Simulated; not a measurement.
# IKCl2, a composed functional: a self-consistent calculation at fixed positions

Program: an electronic-structure code (development build), plane waves with its own PAW datasets. The cell is a known structure type with other elements put in, at an estimated volume. It was generated, and needn't be a real material.

## Input

Lengths are in Å, energies in eV and positions fractional. Keys for the starting density, mixing and convergence are left out.

```yaml
crystal:
  lattice:
    - [5.400651, 0.0, 0.0]
    - [1.787666, 5.096204, 0.0]
    - [1.787666, 1.26737, 4.9361]
  atoms:
    - { symbol: I, position: [0.5, 0.5, 0.5] }
    - { symbol: K, position: [0.0, 0.0, 0.0] }
    - { symbol: Cl, position: [0.2913, 0.2913, 0.2913] }
    - { symbol: Cl, position: [0.7087, 0.7087, 0.7087] }
kpoints:
  mp_grid: { grid: [4, 4, 4], shift: [0.5, 0.5, 0.5] }
magnetization:
  spin_polarized: false
scf:
  occupations: { method: methfessel_paxton, width: 0.1833 }
  lower_state_search: "off"
hamiltonian:
  pseudopotentials: { kind: paw }
  xc: { exchange: { slater: 0.58, b88: 0.42 }, correlation: lda }
basis:
  ecutwfc: 420
```

## Result

- Free energy: -11121.1380 eV per cell, -2780.2845 eV per atom (its zero depends on the PAW datasets)
- Energy extrapolated to zero smearing: -11121.1380 eV per cell
- Valence electrons: 40
- k-points at the start of the run: 10
- Spin: not polarised

Electrons near each atom are the smooth valence density's integral over a sphere (radii in Å: I 1.40, K 1.40, Cl 1.28). The spheres may overlap, only waves up to 11 Å⁻¹ are summed, and the values aren't ionic charges.

| Atom | Electrons |
|---|---|
| I 1 | 15.03 |
| K 2 | 7.76 |
| Cl 3 | 6.18 |
| Cl 4 | 6.18 |

Long-wave Fourier components of the smooth valence density, as the integral over the cell of the density times exp(-iG·r), in electrons:

| h k l | d, Å | Re | Im |
|---|---|---|---|
| 0 0 1 | 4.936 | -9.62 | 0.00 |
| 1 0 0 | 4.936 | -9.62 | 0.00 |
| 0 1 0 | 4.936 | -9.62 | 0.00 |
| 1 0 1 | 4.027 | 10.2 | 0.00 |
| 0 1 1 | 4.027 | 10.2 | 0.00 |
| 1 1 0 | 4.027 | 10.2 | 0.00 |
| 1 1 1 | 4.020 | 0.48 | 0.00 |
| 1 0 -1 | 3.123 | 22.8 | 0.00 |
| 0 1 -1 | 3.123 | 22.8 | 0.00 |
| 1 -1 0 | 3.123 | 22.8 | 0.00 |
| 1 1 -1 | 2.639 | -5.81 | 0.00 |
| 1 -1 1 | 2.639 | -5.81 | 0.00 |
| 1 -1 -1 | 2.639 | -5.81 | 0.00 |
| 1 1 2 | 2.634 | 16.5 | 0.00 |

This state isn't known to be the ground state.
